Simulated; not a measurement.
# Tl4Rh2Sr2, a composed functional: a self-consistent calculation at fixed positions

Program: an electronic-structure code (development build), plane waves with its own PAW datasets. The cell is a known structure type with other elements put in, then strained and with its atoms displaced. It was generated, and needn't be a real material.

## Input

Lengths are in Å, energies in eV and positions fractional. Keys for the starting density, mixing and convergence are left out.

```yaml
crystal:
  lattice:
    - [4.357291, -0.016488, 0.009937]
    - [2.19883, -5.340752, 0.049086]
    - [-0.018008, 0.065311, -7.899591]
  atoms:
    - { symbol: Tl, position: [0.190695, 0.712727, 0.466611] }
    - { symbol: Tl, position: [0.837028, 0.28325, 0.95457] }
    - { symbol: Tl, position: [0.846343, 0.296849, 0.552822] }
    - { symbol: Tl, position: [0.07226, 0.706083, 0.044238] }
    - { symbol: Rh, position: [0.327666, 0.415961, 0.737825] }
    - { symbol: Rh, position: [0.691912, 0.568642, 0.230361] }
    - { symbol: Sr, position: [0.4411, 0.162296, 0.27756] }
    - { symbol: Sr, position: [0.536514, 0.846122, 0.711556] }
kpoints:
  mp_grid: { grid: [3, 2, 2], shift: [0, 0, 0] }
magnetization:
  spin_polarized: false
scf:
  occupations: { method: fermi_dirac }
hamiltonian:
  pseudopotentials: { kind: paw }
  xc:
    exchange: hjs_pbesol
    correlation: pbesol
    exx: { coeff: 0.205, omega: 0.282 }
basis:
  ecutwfc: 420
```

## Result

The hybrid ran on the mesh above. Its free energy and density were then corrected to a 5×4×3 mesh, by adding the change that a PBEsol run showed between the two meshes.

- Free energy: -65041.9164 eV per cell, -8130.2395 eV per atom (its zero depends on the PAW datasets)
- Valence electrons: 106
- k-points at the start of the run: 8
- Spin: not polarised

Electrons near each atom are the smooth valence density's integral over a sphere (radii in Å: Tl 1.40, Rh 1.40, Sr 1.40). The spheres may overlap, only waves up to 11 Å⁻¹ are summed, and the values aren't ionic charges.

| Atom | Electrons |
|---|---|
| Tl 1 | 11.52 |
| Tl 2 | 11.44 |
| Tl 3 | 11.53 |
| Tl 4 | 11.42 |
| Rh 5 | 16.44 |
| Rh 6 | 16.38 |
| Sr 7 | 8.12 |
| Sr 8 | 8.18 |

Long-wave Fourier components of the smooth valence density, as its integral over the cell times exp(-iG·r), in electrons:

| h k l | d, Å | Re | Im |
|---|---|---|---|
| 0 0 1 | 7.899 | -2.86 | 1.41 |
| 0 1 0 | 5.332 | -28.3 | -1.48 |
| 0 1 -1 | 4.454 | -13.5 | -0.17 |
| 0 1 1 | 4.386 | 9.95 | 0.85 |
| 1 1 0 | 4.044 | 10.2 | 0.34 |
| 1 0 0 | 4.023 | -1.54 | 2.58 |
| 0 0 2 | 3.949 | -6.67 | -7.69 |
| 1 1 -1 | 3.615 | 8.09 | -0.50 |
| 1 0 1 | 3.588 | 18.2 | 5.18 |
| 1 1 1 | 3.585 | -13.3 | 3.99 |
| 1 0 -1 | 3.582 | -6.37 | 8.17 |
| 0 1 -2 | 3.199 | 4.58 | -2.13 |
| 0 1 2 | 3.149 | 12.5 | 6.76 |
| 1 1 -2 | 2.840 | 22.1 | -1.24 |

This state isn't known to be the ground state.
